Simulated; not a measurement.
# Ge2Ni4O8, PBE +U: a self-consistent calculation at fixed positions

Program: an electronic-structure code (development build), plane waves with its own PAW datasets. The cell is a known structure type with other elements put in, then strained and with its atoms displaced. It was generated, and needn't be a real material.

## Input

Lengths are in Å, energies in eV and positions fractional. Keys for the starting density, mixing and convergence are left out.

```yaml
crystal:
  lattice:
    - [-0.031472, 4.309583, 4.181417]
    - [4.231636, -0.020702, 4.170646]
    - [4.156941, 4.224118, 0.053994]
  atoms:
    - { symbol: Ge, position: [0.140476, 0.115172, 0.131648] }
    - { symbol: Ge, position: [0.867595, 0.851382, 0.866295] }
    - { symbol: Ni, position: [0.496864, 0.446506, 0.495129] }
    - { symbol: Ni, position: [0.026307, 0.532519, 0.455935] }
    - { symbol: Ni, position: [0.536227, 0.499894, 0.982659] }
    - { symbol: Ni, position: [0.478058, 0.044926, 0.490905] }
    - { symbol: O, position: [0.216387, 0.20705, 0.286957] }
    - { symbol: O, position: [0.285765, 0.680083, 0.765016] }
    - { symbol: O, position: [0.275831, 0.249291, 0.739593] }
    - { symbol: O, position: [0.742771, 0.254095, 0.751272] }
    - { symbol: O, position: [0.753921, 0.251089, 0.221279] }
    - { symbol: O, position: [0.786095, 0.751303, 0.705725] }
    - { symbol: O, position: [0.186293, 0.775334, 0.267016] }
    - { symbol: O, position: [0.734599, 0.752098, 0.243921] }
kpoints:
  mp_grid: { grid: [4, 4, 4], shift: [0.5, 0.5, 0.0] }
magnetization:
  spin_polarized: true
scf:
  occupations: { method: fermi_dirac }
hamiltonian:
  pseudopotentials: { kind: paw }
  xc: pbe
  hubbard:
    projectors: all-electron-ortho-atomic
    sites: [{ species: Ni, l: d, u: 3.94, j: 0.86 }]
basis:
  ecutwfc: 420
```

## Result

- Free energy: -36477.4604 eV per cell, -2605.5329 eV per atom (its zero depends on the PAW datasets)
- Energy extrapolated to zero smearing: -36477.4604 eV per cell
- Valence electrons: 148
- k-points at the start of the run: 32
- Spin: collinear
- Total spin moment of the cell: about 4.0 μB

Electrons near each atom are the smooth valence density's integral over a sphere (radii in Å: Ge 1.40, Ni 1.38, O 0.95). The spheres may overlap, only waves up to 11 Å⁻¹ are summed, and the values aren't ionic charges. The spin moments are the program's own, from other spheres that don't overlap.

| Atom | Electrons | Spin moment, μB |
|---|---|---|
| Ge 1 | 15.11 | 0.01 |
| Ge 2 | 14.08 | 0.01 |
| Ni 3 | 18.02 | -1.50 |
| Ni 4 | 18.06 | 1.51 |
| Ni 5 | 17.56 | 1.60 |
| Ni 6 | 17.55 | 1.61 |
| O 7 | 5.90 | 0.08 |
| O 8 | 5.60 | 0.04 |
| O 9 | 5.82 | 0.03 |
| O 10 | 5.61 | 0.02 |
| O 11 | 5.75 | 0.04 |
| O 12 | 5.83 | 0.12 |
| O 13 | 5.93 | 0.04 |
| O 14 | 5.65 | 0.06 |

Long-wave Fourier components of the smooth valence density, as its integral over the cell times exp(-iG·r), in electrons:

| h k l | d, Å | Re | Im |
|---|---|---|---|
| 1 0 0 | 4.910 | -14.3 | -1.33 |
| 0 1 0 | 4.894 | -15.4 | -5.16 |
| 1 1 1 | 4.864 | 12.2 | -12.2 |
| 0 0 1 | 4.781 | -17.3 | -3.87 |
| 1 0 1 | 4.276 | -2.85 | 1.39 |
| 0 1 1 | 4.209 | -2.15 | 2.75 |
| 1 1 0 | 4.149 | -1.99 | 10.8 |
| 1 -1 0 | 3.038 | 20.4 | -17.2 |
| 2 1 1 | 3.001 | -18.7 | 3.57 |
| 1 2 1 | 2.970 | -21.4 | 5.15 |
| 1 1 2 | 2.962 | -19.1 | 2.02 |
| 0 1 -1 | 2.954 | 15.9 | 8.76 |
| 1 0 -1 | 2.939 | 19.4 | 14.8 |
| 2 0 1 | 2.594 | -47.9 | -8.20 |

This state isn't known to be the ground state.
